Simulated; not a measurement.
# ZrRb2Cl6, Hartree-Fock: a self-consistent calculation at fixed positions

Program: an electronic-structure code (development build), plane waves with its own PAW datasets. The cell is a known structure type with other elements put in, at an estimated volume. It was generated, and needn't be a real material.

## Input

Lengths are in Å, energies in eV and positions fractional. Keys for the starting density, mixing and convergence are left out.

```yaml
crystal:
  lattice:
    - [0.0, 5.205232, 5.205232]
    - [5.205232, 0.0, 5.205232]
    - [5.205232, 5.205232, 0.0]
  atoms:
    - { symbol: Zr, position: [0.0, 0.0, 0.0] }
    - { symbol: Rb, position: [0.25, 0.25, 0.25] }
    - { symbol: Rb, position: [0.75, 0.75, 0.75] }
    - { symbol: Cl, position: [0.765, 0.235, 0.235] }
    - { symbol: Cl, position: [0.235, 0.765, 0.235] }
    - { symbol: Cl, position: [0.235, 0.765, 0.765] }
    - { symbol: Cl, position: [0.765, 0.235, 0.765] }
    - { symbol: Cl, position: [0.235, 0.235, 0.765] }
    - { symbol: Cl, position: [0.765, 0.765, 0.235] }
kpoints:
  mp_grid: { grid: [2, 2, 2], shift: [0, 0, 0] }
magnetization:
  spin_polarized: false
scf:
  occupations: { method: cold, width: 0.075 }
hamiltonian:
  pseudopotentials: { kind: paw }
  xc: hf
basis:
  ecutwfc: 420
```

## Result

The hybrid ran on the mesh above. Its free energy and density were then corrected to a 3×3×3 mesh, by adding the change that a PBE run showed between the two meshes.

- Free energy: -17001.9771 eV per cell, -1889.1086 eV per atom (its zero depends on the PAW datasets)
- Valence electrons: 72
- k-points at the start of the run: 3
- Spin: not polarised

Electrons near each atom are the smooth valence density's integral over a sphere (radii in Å: Zr 1.40, Rb 1.40, Cl 1.28). The spheres may overlap, only waves up to 11 Å⁻¹ are summed, and the values aren't ionic charges.

| Atom | Electrons |
|---|---|
| Zr 1 | 9.73 |
| Rb 2 | 7.42 |
| Rb 3 | 7.42 |
| Cl 4 | 6.32 |
| Cl 5 | 6.32 |
| Cl 6 | 6.32 |
| Cl 7 | 6.32 |
| Cl 8 | 6.32 |
| Cl 9 | 6.32 |

Long-wave Fourier components of the smooth valence density, as its integral over the cell times exp(-iG·r), in electrons:

| h k l | d, Å | Re | Im |
|---|---|---|---|
| 0 0 1 | 6.011 | 12.7 | 0.00 |
| 0 1 0 | 6.011 | 12.7 | 0.00 |
| 1 0 0 | 6.011 | 12.7 | 0.00 |
| 1 1 1 | 6.011 | 12.7 | 0.00 |
| 0 1 1 | 5.205 | 7.16 | 0.00 |
| 1 0 1 | 5.205 | 7.16 | 0.00 |
| 1 1 0 | 5.205 | 7.16 | 0.00 |
| 0 1 -1 | 3.681 | 8.50 | 0.00 |
| 1 0 -1 | 3.681 | 8.50 | 0.00 |
| 1 1 2 | 3.681 | 8.50 | 0.00 |
| 1 2 1 | 3.681 | 8.50 | 0.00 |
| 1 -1 0 | 3.681 | 8.50 | 0.00 |
| 2 1 1 | 3.681 | 8.50 | 0.00 |
| 0 1 2 | 3.139 | 5.18 | 0.00 |

This state isn't known to be the ground state.
